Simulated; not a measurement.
# Co2Au2, r2SCAN: a self-consistent calculation at fixed positions

Program: an electronic-structure code (development build), plane waves with its own PAW datasets. The cell is a known structure type with other elements put in, at an estimated volume. It was generated, and needn't be a real material.

## Input

Lengths are in Å, energies in eV and positions fractional. Keys for the starting density, mixing and convergence are left out.

```yaml
crystal:
  lattice:
    - [3.261791, 0.0, 0.0]
    - [-1.630896, 2.824796, 0.0]
    - [0.0, 0.0, 4.998765]
  atoms:
    - { symbol: Co, position: [0.0, 0.0, 0.0] }
    - { symbol: Co, position: [0.0, 0.0, 0.5] }
    - { symbol: Au, position: [0.33333, 0.66667, 0.25] }
    - { symbol: Au, position: [0.66666, 0.33333, 0.75] }
kpoints:
  mp_grid: { grid: [6, 6, 4], shift: [0.0, 0.0, 0.5] }
magnetization:
  spin_polarized: false
scf:
  occupations: { method: fermi_dirac }
  lower_state_search: "off"
hamiltonian:
  pseudopotentials: { kind: paw }
  xc: r2scan
basis:
  ecutwfc: 500
```

## Result

- Free energy: -36582.5540 eV per cell, -9145.6385 eV per atom (its zero depends on the PAW datasets)
- Energy extrapolated to zero smearing: -36582.4604 eV per cell
- Valence electrons: 72
- k-points at the start of the run: 14
- Spin: not polarised

Electrons near each atom are the smooth valence density's integral over a sphere (radii in Å: Co 1.39, Au 1.40). The spheres may overlap, only waves up to 11 Å⁻¹ are summed, and the values aren't ionic charges.

| Atom | Electrons |
|---|---|
| Co 1 | 18.35 |
| Co 2 | 18.35 |
| Au 3 | 18.68 |
| Au 4 | 18.68 |

Long-wave Fourier components of the smooth valence density, as its integral over the cell times exp(-iG·r), in electrons:

| h k l | d, Å | Re | Im |
|---|---|---|---|
| 0 1 0 | 2.825 | 13.5 | 0.00 |
| 1 0 0 | 2.825 | 13.5 | 0.00 |
| 1 -1 0 | 2.825 | 13.5 | 0.00 |
| 0 0 2 | 2.499 | 3.48 | 0.00 |
| 0 1 1 | 2.459 | 16.5 | 0.00 |
| 0 1 -1 | 2.459 | -16.5 | 0.00 |
| 1 0 1 | 2.459 | -16.5 | 0.00 |
| 1 0 -1 | 2.459 | 16.5 | 0.00 |
| 1 -1 1 | 2.459 | 16.5 | 0.00 |
| 1 -1 -1 | 2.459 | -16.5 | 0.00 |
| 0 1 2 | 1.872 | 24.3 | 0.00 |
| 0 1 -2 | 1.872 | 24.3 | 0.00 |
| 1 0 2 | 1.872 | 24.3 | 0.00 |
| 1 0 -2 | 1.872 | 24.3 | 0.00 |

This state isn't known to be the ground state.
